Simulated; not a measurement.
# CoO3Ba, PBE +U: a self-consistent calculation at fixed positions

Program: an electronic-structure code (development build), plane waves with its own PAW datasets. The cell is a known structure type with other elements put in, at an estimated volume. It was generated, and needn't be a real material.

## Input

Lengths are in Å, energies in eV and positions fractional. Keys for the starting density, mixing and convergence are left out.

```yaml
crystal:
  lattice:
    - [3.84603734, 0.0, 0.0]
    - [0.0, 3.84603734, 0.0]
    - [0.0, 0.0, 3.84603734]
  atoms:
    - { symbol: Co, position: [0.0, 0.0, 0.0], spin: 1.0 }
    - { symbol: O, position: [0.5, 0.0, 0.0] }
    - { symbol: O, position: [0.0, 0.5, 0.0] }
    - { symbol: O, position: [0.0, 0.0, 0.5] }
    - { symbol: Ba, position: [0.5, 0.5, 0.5] }
kpoints:
  mp_grid: { grid: [5, 5, 5], shift: [0.5, 0.5, 0.5] }
magnetization:
  spin_polarized: true
scf:
  occupations: { method: fermi_dirac, width: 0.0447 }
hamiltonian:
  pseudopotentials: { kind: paw }
  xc: pbe
  hubbard:
    projectors: all-electron-ortho-atomic
    sites: [{ species: Co, l: d, u_eff: 3.55 }]
basis:
  ecutwfc: 420
```

## Result

- Free energy: -12776.0862 eV per cell, -2555.2172 eV per atom (its zero depends on the PAW datasets)
- Valence electrons: 45
- Spin: collinear
- Total spin moment of the cell: about 2.7 μB

Electrons near each atom are the smooth valence density's integral over a sphere (radii in Å: Co 1.39, O 0.95, Ba 1.40). The spheres may overlap, only waves up to 11 Å⁻¹ are summed, and the values aren't ionic charges. The spin moments are the program's own, from other spheres that don't overlap.

| Atom | Electrons | Spin moment, μB |
|---|---|---|
| Co 1 | 17.60 | 2.13 |
| O 2 | 5.66 | 0.13 |
| O 3 | 5.67 | 0.09 |
| O 4 | 5.66 | 0.13 |
| Ba 5 | 7.46 | 0.03 |

Eigenvalues of the Hubbard occupation matrices (spin up; spin down):

- Co 1 3d: 0.83 0.83 1.00 1.00 1.00; 0.25 0.29 0.30 0.70 0.94

Long-wave Fourier components of the smooth valence density, as the integral over the cell of the density times exp(-iG·r), in electrons:

| h k l | d, Å | Re | Im |
|---|---|---|---|
| 0 0 1 | 3.846 | 13.7 | 0.00 |
| 0 1 0 | 3.846 | 13.6 | 0.00 |
| 1 0 0 | 3.846 | 13.7 | 0.00 |
| 0 1 1 | 2.720 | 10.3 | 0.00 |
| 0 1 -1 | 2.720 | 10.3 | 0.00 |
| 1 0 1 | 2.720 | 10.3 | 0.00 |
| 1 0 -1 | 2.720 | 10.4 | 0.00 |
| 1 1 0 | 2.720 | 10.3 | 0.00 |
| 1 -1 0 | 2.720 | 10.3 | 0.00 |
| 1 1 1 | 2.220 | -1.59 | 0.00 |
| 1 1 -1 | 2.220 | -1.54 | 0.00 |
| 1 -1 1 | 2.220 | -1.59 | 0.00 |
| 1 -1 -1 | 2.220 | -1.54 | 0.00 |
| 0 0 2 | 1.923 | 18.4 | 0.00 |

This state isn't known to be the ground state.
